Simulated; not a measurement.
# Zn8Na8Sb8, r2SCAN: a self-consistent calculation at fixed positions

Program: an electronic-structure code (development build), plane waves with its own PAW datasets. The cell is strained, with displaced atoms. It was generated, and needn't be a real material.

## Input

Lengths are in Å, energies in eV and positions fractional. Keys for the starting density, mixing and convergence are left out.

```yaml
crystal:
  lattice:
    - [4.446273, 4.446954, -7.501127]
    - [0.005115, 8.910487, 0.01286]
    - [4.454829, 0.013405, 7.514145]
  atoms:
    - { symbol: Zn, position: [0.165888, 0.02699, 0.666771] }
    - { symbol: Zn, position: [0.110426, 0.556147, 0.606719] }
    - { symbol: Zn, position: [0.599788, 0.301205, 0.116655] }
    - { symbol: Zn, position: [0.635835, 0.801773, 0.150821] }
    - { symbol: Zn, position: [0.415992, 0.153717, 0.890583] }
    - { symbol: Zn, position: [0.371567, 0.68665, 0.828957] }
    - { symbol: Zn, position: [0.915642, 0.401604, 0.407916] }
    - { symbol: Zn, position: [0.895493, 0.941751, 0.399714] }
    - { symbol: Na, position: [0.029194, 0.068449, 0.161254] }
    - { symbol: Na, position: [0.001354, 0.634785, 0.177285] }
    - { symbol: Na, position: [0.521296, 0.356909, 0.72163] }
    - { symbol: Na, position: [0.530935, 0.919848, 0.685253] }
    - { symbol: Na, position: [0.48111, 0.114975, 0.292244] }
    - { symbol: Na, position: [0.492583, 0.651527, 0.3347] }
    - { symbol: Na, position: [0.906289, 0.444908, 0.833689] }
    - { symbol: Na, position: [0.954935, 0.889138, 0.755203] }
    - { symbol: Sb, position: [0.292553, 0.512102, 0.012008] }
    - { symbol: Sb, position: [0.259049, 0.04574, 0.968664] }
    - { symbol: Sb, position: [0.773107, 0.234022, 0.48434] }
    - { symbol: Sb, position: [0.772154, 0.728039, 0.455152] }
    - { symbol: Sb, position: [0.228319, 0.275201, 0.498212] }
    - { symbol: Sb, position: [0.274595, 0.712267, 0.53413] }
    - { symbol: Sb, position: [0.779746, 0.998502, 0.080539] }
    - { symbol: Sb, position: [0.724025, 0.512919, 0.02401] }
kpoints:
  mp_grid: { grid: [3, 3, 3], shift: [0.0, 0.0, 0.0] }
magnetization:
  spin_polarized: false
scf:
  occupations: { method: fermi_dirac }
  lower_state_search: "off"
hamiltonian:
  pseudopotentials: { kind: paw }
  xc: r2scan
basis:
  ecutwfc: 500
```

## Result

- Free energy: -90512.1781 eV per cell, -3771.3408 eV per atom (its zero depends on the PAW datasets)
- Energy extrapolated to zero smearing: -90512.1521 eV per cell
- Valence electrons: 288
- k-points at the start of the run: 14
- Spin: not polarised

Electrons near each atom are the smooth valence density's integral over a sphere (radii in Å: Zn 1.40, Na 1.40, Sb 1.40). The spheres may overlap, only waves up to 11 Å⁻¹ are summed, and the values aren't ionic charges.

| Atom | Electrons |
|---|---|
| Zn 1 | 11.23 |
| Zn 2 | 11.23 |
| Zn 3 | 11.37 |
| Zn 4 | 11.38 |
| Zn 5 | 11.24 |
| Zn 6 | 11.42 |
| Zn 7 | 11.29 |
| Zn 8 | 11.37 |
| Na 9 | 8.31 |
| Na 10 | 8.27 |
| Na 11 | 8.30 |
| Na 12 | 8.23 |
| Na 13 | 8.26 |
| Na 14 | 8.26 |
| Na 15 | 8.25 |
| Na 16 | 8.24 |
| Sb 17 | 13.21 |
| Sb 18 | 13.30 |
| Sb 19 | 13.22 |
| Sb 20 | 13.41 |
| Sb 21 | 13.27 |
| Sb 22 | 13.29 |
| Sb 23 | 13.38 |
| Sb 24 | 13.24 |

Long-wave Fourier components of the smooth valence density, as the integral over the cell of the density times exp(-iG·r), in electrons:

| h k l | d, Å | Re | Im |
|---|---|---|---|
| 0 1 0 | 7.702 | 1.60 | 2.76 |
| 1 1 0 | 7.699 | -0.46 | 5.35 |
| 0 0 1 | 7.661 | -3.76 | -3.51 |
| 1 0 0 | 7.651 | -3.11 | 3.79 |
| 1 0 -1 | 7.511 | -80.3 | 5.84 |
| 0 1 1 | 6.247 | 4.03 | -8.63 |
| 1 1 -1 | 6.227 | -5.30 | -7.62 |
| 1 1 1 | 4.877 | 9.58 | 6.14 |
| 0 1 -1 | 4.870 | 3.86 | -4.77 |
| 1 -1 -1 | 4.801 | -2.74 | -7.35 |
| 2 1 -1 | 4.791 | -2.65 | -4.07 |
| 1 2 0 | 4.455 | -3.86 | 5.07 |
| 1 0 1 | 4.449 | 14.3 | -1.86 |
| 1 -1 0 | 4.428 | 3.16 | -4.10 |

This state isn't known to be the ground state.
